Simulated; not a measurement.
# HgO2Rb2, BLYP: a self-consistent calculation at fixed positions

Program: an electronic-structure code (development build), plane waves with its own PAW datasets. The cell is strained, with displaced atoms. It was generated, and needn't be a real material.

## Input

Lengths are in Å, energies in eV and positions fractional. Keys for the starting density, mixing and convergence are left out.

```yaml
crystal:
  lattice:
    - [-0.071496, 4.254245, -0.010868]
    - [4.282393, -0.071496, 0.04276]
    - [2.031897, 2.110068, -7.179871]
  atoms:
    - { symbol: Hg, position: [0.032599, 0.99279, 0.973436] }
    - { symbol: O, position: [0.121696, 0.151883, 0.735807] }
    - { symbol: O, position: [0.874665, 0.880115, 0.310228] }
    - { symbol: Rb, position: [0.359605, 0.375284, 0.324559] }
    - { symbol: Rb, position: [0.676947, 0.637382, 0.639893] }
kpoints:
  mp_grid: { grid: [5, 4, 3], shift: [0.5, 0.0, 0.0] }
magnetization:
  spin_polarized: false
scf:
  occupations: { method: gaussian, width: 0.1883 }
  lower_state_search: "off"
hamiltonian:
  pseudopotentials: { kind: paw }
  xc: blyp
basis:
  ecutwfc: 420
```

## Result

- Free energy: -21537.5578 eV per cell, -4307.5116 eV per atom (its zero depends on the PAW datasets)
- Energy extrapolated to zero smearing: -21537.5578 eV per cell
- Valence electrons: 50
- k-points at the start of the run: 31
- Spin: not polarised

Electrons near each atom are the smooth valence density's integral over a sphere (radii in Å: Hg 1.40, O 0.95, Rb 1.40). The spheres may overlap, only waves up to 11 Å⁻¹ are summed, and the values aren't ionic charges.

| Atom | Electrons |
|---|---|
| Hg 1 | 19.09 |
| O 2 | 5.78 |
| O 3 | 5.47 |
| Rb 4 | 7.47 |
| Rb 5 | 7.52 |

Long-wave Fourier components of the smooth valence density, as the integral over the cell of the density times exp(-iG·r), in electrons:

| h k l | d, Å | Re | Im |
|---|---|---|---|
| 0 0 1 | 7.195 | 6.87 | 2.34 |
| 0 1 0 | 4.125 | 14.4 | 0.37 |
| 1 0 1 | 4.083 | 16.0 | -1.37 |
| 0 1 1 | 4.080 | 18.1 | 1.43 |
| 1 0 0 | 4.073 | 16.3 | -2.24 |
| 0 0 2 | 3.597 | 0.54 | 6.31 |
| 0 1 -1 | 3.226 | 13.5 | -3.23 |
| 1 0 2 | 3.189 | 13.1 | 5.03 |
| 1 0 -1 | 3.175 | 13.0 | -7.91 |
| 0 1 2 | 3.162 | 12.3 | 9.59 |
| 1 -1 0 | 3.068 | 29.8 | -2.77 |
| 1 1 1 | 2.967 | 28.6 | -2.27 |
| 1 -1 1 | 2.841 | 6.02 | -0.99 |
| 1 -1 -1 | 2.804 | 4.22 | -4.13 |

This state isn't known to be the ground state.
